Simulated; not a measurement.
# Li6Ag4Ge6, a composed functional: a self-consistent calculation at fixed positions

Program: an electronic-structure code (development build), plane waves with its own PAW datasets. The cell matches entry 1509812 of the Crystallography Open Database, at 1.004 times its volume per atom.

## Input

Lengths are in Å, energies in eV and positions fractional. Keys for the starting density, mixing and convergence are left out.

```yaml
crystal:
  lattice:
    - [6.176261, 0.0, 0.0]
    - [0.0, 6.176261, 0.0]
    - [0.0, 0.0, 6.220312]
  atoms:
    - { symbol: Li, position: [0.75, 0.25, 0.25] }
    - { symbol: Li, position: [0.25, 0.75, 0.75] }
    - { symbol: Ag, position: [0.0, 0.0, 0.0] }
    - { symbol: Ag, position: [0.5, 0.0, 0.5] }
    - { symbol: Ag, position: [0.5, 0.5, 0.0] }
    - { symbol: Ag, position: [0.0, 0.5, 0.5] }
    - { symbol: Ge, position: [0.25, 0.25, 0.25] }
    - { symbol: Ge, position: [0.25, 0.25, 0.75] }
    - { symbol: Ge, position: [0.75, 0.75, 0.75] }
    - { symbol: Ge, position: [0.75, 0.75, 0.25] }
    - { symbol: Li, position: [0.0, 0.0, 0.5] }
    - { symbol: Li, position: [0.5, 0.0, 0.0] }
    - { symbol: Li, position: [0.5, 0.5, 0.5] }
    - { symbol: Li, position: [0.0, 0.5, 0.0] }
    - { symbol: Ge, position: [0.25, 0.75, 0.25] }
    - { symbol: Ge, position: [0.75, 0.25, 0.75] }
kpoints:
  mp_grid: { grid: [3, 3, 3], shift: [0.0, 0.0, 0.0] }
magnetization:
  spin_polarized: false
scf:
  occupations: { method: tetrahedron }
  lower_state_search: "off"
hamiltonian:
  pseudopotentials: { kind: paw }
  xc:
    exchange: { pbe: { weight: 1.0, kappa: 0.515, mu: 0.2604 } }
    correlation: { pbe: { weight: 1.0, beta: 0.0708 } }
basis:
  ecutwfc: 420
```

## Result

- Free energy: -57498.5370 eV per cell, -3593.6586 eV per atom (its zero depends on the PAW datasets)
- Valence electrons: 178
- k-points at the start of the run: 6
- Spin: not polarised

Electrons near each atom are the smooth valence density's integral over a sphere (radii in Å: Li 1.40, Ag 1.40, Ge 1.40). The spheres may overlap, only waves up to 11 Å⁻¹ are summed, and the values aren't ionic charges.

| Atom | Electrons |
|---|---|
| Li 1 | 2.88 |
| Li 2 | 2.88 |
| Ag 3 | 18.18 |
| Ag 4 | 18.18 |
| Ag 5 | 18.18 |
| Ag 6 | 18.18 |
| Ge 7 | 13.02 |
| Ge 8 | 13.02 |
| Ge 9 | 13.02 |
| Ge 10 | 13.02 |
| Li 11 | 2.84 |
| Li 12 | 2.84 |
| Li 13 | 2.84 |
| Li 14 | 2.84 |
| Ge 15 | 13.02 |
| Ge 16 | 13.02 |

Long-wave Fourier components of the smooth valence density, as its integral over the cell times exp(-iG·r), in electrons:

| h k l | d, Å | Re | Im |
|---|---|---|---|
| 0 1 1 | 4.383 | 18.5 | 0.00 |
| 0 1 -1 | 4.383 | -18.5 | 0.00 |
| 1 0 1 | 4.383 | -18.5 | 0.00 |
| 1 0 -1 | 4.383 | 18.5 | 0.00 |
| 1 1 0 | 4.367 | -18.5 | 0.00 |
| 1 -1 0 | 4.367 | 18.5 | 0.00 |
| 1 1 1 | 3.574 | 48.2 | 0.00 |
| 1 1 -1 | 3.574 | 48.2 | 0.00 |
| 1 -1 1 | 3.574 | 48.2 | 0.00 |
| 1 -1 -1 | 3.574 | 48.2 | 0.00 |
| 0 0 2 | 3.110 | -3.71 | 0.00 |
| 0 2 0 | 3.088 | -3.74 | 0.00 |
| 2 0 0 | 3.088 | -3.74 | 0.00 |
| 1 1 2 | 2.533 | 14.1 | 0.00 |

This state isn't known to be the ground state.
